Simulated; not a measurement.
# O6NiSr2Mo, revPBE0: a self-consistent calculation at fixed positions

Program: an electronic-structure code (development build), plane waves with its own PAW datasets. The cell is strained, with displaced atoms. It was generated, and needn't be a real material.

## Input

Lengths are in Å, energies in eV and positions fractional. Keys for the starting density, mixing and convergence are left out.

```yaml
crystal:
  lattice:
    - [-0.082609, 3.802848, 3.868239]
    - [3.961791, -0.029232, 3.814863]
    - [3.960702, 3.748381, -0.028142]
  atoms:
    - { symbol: O, position: [0.758098, 0.236255, 0.25265] }
    - { symbol: O, position: [0.240936, 0.745417, 0.262537] }
    - { symbol: O, position: [0.250443, 0.751526, 0.75007] }
    - { symbol: O, position: [0.749525, 0.248661, 0.747605] }
    - { symbol: O, position: [0.240152, 0.254766, 0.74962] }
    - { symbol: O, position: [0.747514, 0.750427, 0.258209] }
    - { symbol: Ni, position: [0.500478, 0.502696, 0.500388] }
    - { symbol: Sr, position: [0.250071, 0.254582, 0.248031] }
    - { symbol: Sr, position: [0.747924, 0.761325, 0.742579] }
    - { symbol: Mo, position: [0.003403, 0.993423, 0.002545] }
kpoints:
  mp_grid: { grid: [2, 2, 2], shift: [0, 0, 0] }
magnetization:
  spin_polarized: false
scf:
  occupations: { method: fermi_dirac }
hamiltonian:
  pseudopotentials: { kind: paw }
  xc: revpbe0
basis:
  ecutwfc: 420
```

## Result

The hybrid ran on the mesh above. Its free energy and density were then corrected to a 4×4×4 mesh, by adding the change that a revPBE run showed between the two meshes.

- Free energy: -21316.8591 eV per cell, -2131.6859 eV per atom (its zero depends on the PAW datasets)
- Valence electrons: 88
- k-points at the start of the run: 8
- Spin: not polarised

Electrons near each atom are the smooth valence density's integral over a sphere (radii in Å: O 0.95, Ni 1.38, Sr 1.40, Mo 1.40). The spheres may overlap, only waves up to 11 Å⁻¹ are summed, and the values aren't ionic charges.

| Atom | Electrons |
|---|---|
| O 1 | 5.76 |
| O 2 | 5.81 |
| O 3 | 5.76 |
| O 4 | 5.79 |
| O 5 | 5.78 |
| O 6 | 5.79 |
| Ni 7 | 18.54 |
| Sr 8 | 8.02 |
| Sr 9 | 8.03 |
| Mo 10 | 13.61 |

Long-wave Fourier components of the smooth valence density, as its integral over the cell times exp(-iG·r), in electrons:

| h k l | d, Å | Re | Im |
|---|---|---|---|
| 1 0 0 | 4.552 | -4.67 | -0.13 |
| 0 1 0 | 4.471 | -4.88 | 0.66 |
| 0 0 1 | 4.468 | -6.55 | -0.10 |
| 1 1 1 | 4.428 | -4.94 | 0.39 |
| 0 1 1 | 4.001 | 22.5 | -0.67 |
| 1 1 0 | 3.855 | 22.4 | 0.80 |
| 1 0 1 | 3.789 | 22.3 | -1.05 |
| 1 0 -1 | 2.805 | 19.8 | -0.11 |
| 1 -1 0 | 2.781 | 19.6 | 1.16 |
| 1 2 1 | 2.748 | 19.4 | -0.63 |
| 1 1 2 | 2.723 | 19.2 | -0.33 |
| 2 1 1 | 2.711 | 19.3 | -1.42 |
| 0 1 -1 | 2.694 | 19.1 | -0.54 |
| 1 -1 -1 | 2.422 | -6.11 | -0.41 |

This state isn't known to be the ground state.
